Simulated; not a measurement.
# W2Al2B2, PBEsol with spin-orbit coupling: a self-consistent calculation at fixed positions

Program: an electronic-structure code (development build), plane waves with its own PAW datasets. The cell is strained, with displaced atoms. It was generated, and needn't be a real material.

## Input

Lengths are in Å, energies in eV and positions fractional. Keys for the starting density, mixing and convergence are left out.

```yaml
crystal:
  lattice:
    - [3.252623, -0.039841, 0.087787]
    - [1.712834, -7.048801, -0.105732]
    - [-0.085056, -0.066754, -3.091765]
  atoms:
    - { symbol: W, position: [0.911384, 0.178456, 0.748971], spin: 1, spin_axis: [-0.02749, -0.02158, -0.99939] }
    - { symbol: W, position: [0.09179, 0.821279, 0.251019], spin: 1, spin_axis: [-0.02749, -0.02158, -0.99939] }
    - { symbol: Al, position: [0.301802, 0.395976, 0.244812] }
    - { symbol: Al, position: [0.689625, 0.602386, 0.751579] }
    - { symbol: B, position: [0.47014, 0.066724, 0.259168] }
    - { symbol: B, position: [0.528763, 0.927365, 0.750447] }
kpoints:
  mp_grid: { grid: [6, 3, 6], shift: [0.5, 0.5, 0.5] }
magnetization:
  noncollinear: true
  spin_orbit: true
scf:
  occupations: { method: fermi_dirac, width: 0.0144 }
hamiltonian:
  pseudopotentials: { kind: paw_fr }
  xc: pbesol
basis:
  ecutwfc: 420
```

## Result

- Free energy: -21917.5075 eV per cell, -3652.9179 eV per atom (its zero depends on the PAW datasets)
- Energy extrapolated to zero smearing: -21917.5070 eV per cell
- Valence electrons: 40
- k-points at the start of the run: 108
- Spin: spinor wavefunctions, with every site's spin moment under 0.01 μB

Electrons near each atom are the smooth valence density's integral over a sphere (radii in Å: W 1.40, Al 1.40, B 1.15). The spheres may overlap, only waves up to 11 Å⁻¹ are summed, and the values aren't ionic charges.

| Atom | Electrons |
|---|---|
| W 1 | 12.75 |
| W 2 | 12.78 |
| Al 3 | 2.56 |
| Al 4 | 2.57 |
| B 5 | 3.31 |
| B 6 | 3.32 |

Long-wave Fourier components of the smooth valence density, as its integral over the cell times exp(-iG·r), in electrons:

| h k l | d, Å | Re | Im |
|---|---|---|---|
| 0 1 0 | 7.022 | 11.7 | 0.08 |
| 0 2 0 | 3.511 | -8.16 | 0.07 |
| 1 1 0 | 3.183 | 10.1 | -0.21 |
| 1 0 0 | 3.147 | 9.75 | -0.16 |
| 0 0 1 | 3.086 | -0.17 | 0.00 |
| 0 1 1 | 2.872 | 10.9 | 0.02 |
| 0 1 -1 | 2.781 | -10.7 | 0.04 |
| 1 2 0 | 2.702 | -2.70 | -0.04 |
| 1 -1 0 | 2.636 | -2.86 | 0.06 |
| 0 2 1 | 2.370 | 7.03 | 0.01 |
| 0 3 0 | 2.341 | -9.51 | 0.00 |
| 1 0 -1 | 2.276 | 5.69 | -0.04 |
| 0 2 -1 | 2.269 | -6.41 | 0.07 |
| 1 1 -1 | 2.266 | -5.65 | 0.04 |

This state isn't known to be the ground state.
